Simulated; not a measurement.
# Ca2O6NH3, r2SCAN: a self-consistent calculation at fixed positions

Program: an electronic-structure code (development build), plane waves with its own PAW datasets. The cell is a known structure type with other elements put in, then strained and with its atoms displaced. It was generated, and needn't be a real material.

## Input

Lengths are in Å, energies in eV and positions fractional. Keys for the starting density, mixing and convergence are left out.

```yaml
crystal:
  lattice:
    - [3.193246, 5.514798, -0.163738]
    - [-3.223586, 5.532315, -0.172076]
    - [0.004493, -0.104476, 3.492464]
  atoms:
    - { symbol: Ca, position: [0.680128, 0.665623, 0.995108] }
    - { symbol: Ca, position: [0.332957, 0.346839, 0.004828] }
    - { symbol: O, position: [0.003412, 0.188742, 0.010607] }
    - { symbol: O, position: [0.187858, 0.796036, 0.993778] }
    - { symbol: O, position: [0.813342, 0.013687, 0.01586] }
    - { symbol: "N", position: [0.997519, 0.992549, 0.010677] }
    - { symbol: O, position: [0.444786, 0.990556, 0.499837] }
    - { symbol: O, position: [0.985532, 0.565939, 0.50916] }
    - { symbol: O, position: [0.544879, 0.463414, 0.494918] }
    - { symbol: H, position: [0.303662, 0.002916, 0.521185] }
    - { symbol: H, position: [0.010479, 0.687073, 0.481727] }
    - { symbol: H, position: [0.686925, 0.303821, 0.496143] }
kpoints:
  mp_grid: { grid: [3, 3, 5], shift: [0.0, 0.0, 0.0] }
magnetization:
  spin_polarized: false
scf:
  occupations: { method: fermi_dirac }
  lower_state_search: "off"
hamiltonian:
  pseudopotentials: { kind: paw }
  xc: r2scan
basis:
  ecutwfc: 500
```

## Result

- Free energy: -7490.4756 eV per cell, -624.2063 eV per atom (its zero depends on the PAW datasets)
- Energy extrapolated to zero smearing: -7490.4756 eV per cell
- Valence electrons: 64
- k-points at the start of the run: 23
- Spin: not polarised

Electrons near each atom are the smooth valence density's integral over a sphere (radii in Å: Ca 1.40, O 0.95, N 1.02, H 0.66). The spheres may overlap, only waves up to 11 Å⁻¹ are summed, and the values aren't ionic charges.

| Atom | Electrons |
|---|---|
| Ca 1 | 8.38 |
| Ca 2 | 8.34 |
| O 3 | 5.99 |
| O 4 | 6.05 |
| O 5 | 6.37 |
| N 6 | 7.32 |
| O 7 | 5.94 |
| O 8 | 5.95 |
| O 9 | 5.85 |
| H 10 | 1.36 |
| H 11 | 1.35 |
| H 12 | 1.06 |

Long-wave Fourier components of the smooth valence density, as its integral over the cell times exp(-iG·r), in electrons:

| h k l | d, Å | Re | Im |
|---|---|---|---|
| 0 1 0 | 5.560 | -0.26 | 1.53 |
| 1 0 0 | 5.534 | 1.49 | 0.29 |
| 1 1 0 | 5.516 | 1.41 | 0.37 |
| 0 0 1 | 3.488 | 13.5 | -0.71 |
| 1 -1 0 | 3.208 | 8.95 | -1.82 |
| 1 2 0 | 3.198 | 8.34 | -3.52 |
| 2 1 0 | 3.183 | 8.97 | 1.27 |
| 1 1 -1 | 3.031 | 8.96 | 2.18 |
| 0 1 -1 | 2.998 | 9.07 | -0.23 |
| 1 0 -1 | 2.989 | 9.28 | 0.32 |
| 1 0 1 | 2.914 | 9.82 | -0.19 |
| 0 1 1 | 2.912 | 7.20 | -1.56 |
| 1 1 1 | 2.871 | 9.45 | 0.60 |
| 0 2 0 | 2.780 | 6.70 | -1.61 |

This state isn't known to be the ground state.
